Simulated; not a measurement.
# O, a composed functional: a self-consistent calculation at fixed positions

Program: an electronic-structure code (development build), plane waves with its own PAW datasets. The system is an isolated atom, molecule or cluster in a periodic box.

## Input

Lengths are in Å, energies in eV and positions fractional. Keys for the starting density, mixing and convergence are left out.

```yaml
crystal:
  lattice:
    - [9.363138, 0.0, 0.0]
    - [0.0, 9.293354, 0.0]
    - [0.0, 0.0, 10.775893]
  atoms:
    - { symbol: O, position: [0.425682, 0.749643, 0.987701] }
kpoints:
  mp_grid: { grid: [1, 1, 1], shift: [0.0, 0.0, 0.0] }
magnetization:
  spin_polarized: false
scf:
  occupations: { method: fermi_dirac }
  lower_state_search: "off"
hamiltonian:
  pseudopotentials: { kind: paw }
  xc: { exchange: r2scan, correlation: pbesol }
basis:
  ecutwfc: 500
```

## Result

- Free energy: -561.6391 eV per cell, -561.6391 eV per atom (its zero depends on the PAW datasets)
- Energy extrapolated to zero smearing: -561.4482 eV per cell
- Valence electrons: 6
- k-points at the start of the run: 1
- Spin: not polarised

Electrons near each atom are the smooth valence density's integral over a sphere (radii in Å: O 0.95). The spheres may overlap, only waves up to 11 Å⁻¹ are summed, and the values aren't ionic charges.

| Atom | Electrons |
|---|---|
| O 1 | 5.03 |

Long-wave Fourier components of the smooth valence density, as its integral over the cell times exp(-iG·r), in electrons:

| h k l | d, Å | Re | Im |
|---|---|---|---|
| 0 0 1 | 10.776 | 5.81 | 0.45 |
| 1 0 0 | 9.363 | -5.15 | -2.60 |
| 0 1 0 | 9.293 | -0.01 | 5.76 |
| 1 0 1 | 7.068 | -4.79 | -2.90 |
| 1 0 -1 | 7.068 | -5.18 | -2.13 |
| 0 1 1 | 7.038 | -0.45 | 5.58 |
| 0 1 -1 | 7.038 | 0.42 | 5.58 |
| 1 1 0 | 6.596 | 2.51 | -4.94 |
| 1 -1 0 | 6.596 | -2.48 | 4.95 |
| 1 1 1 | 5.626 | 2.80 | -4.60 |
| 1 1 -1 | 5.626 | 2.06 | -4.98 |
| 1 -1 1 | 5.626 | -2.78 | 4.62 |
| 1 -1 -1 | 5.626 | -2.04 | 4.99 |
| 0 0 2 | 5.388 | 5.27 | 0.82 |

This state isn't known to be the ground state.
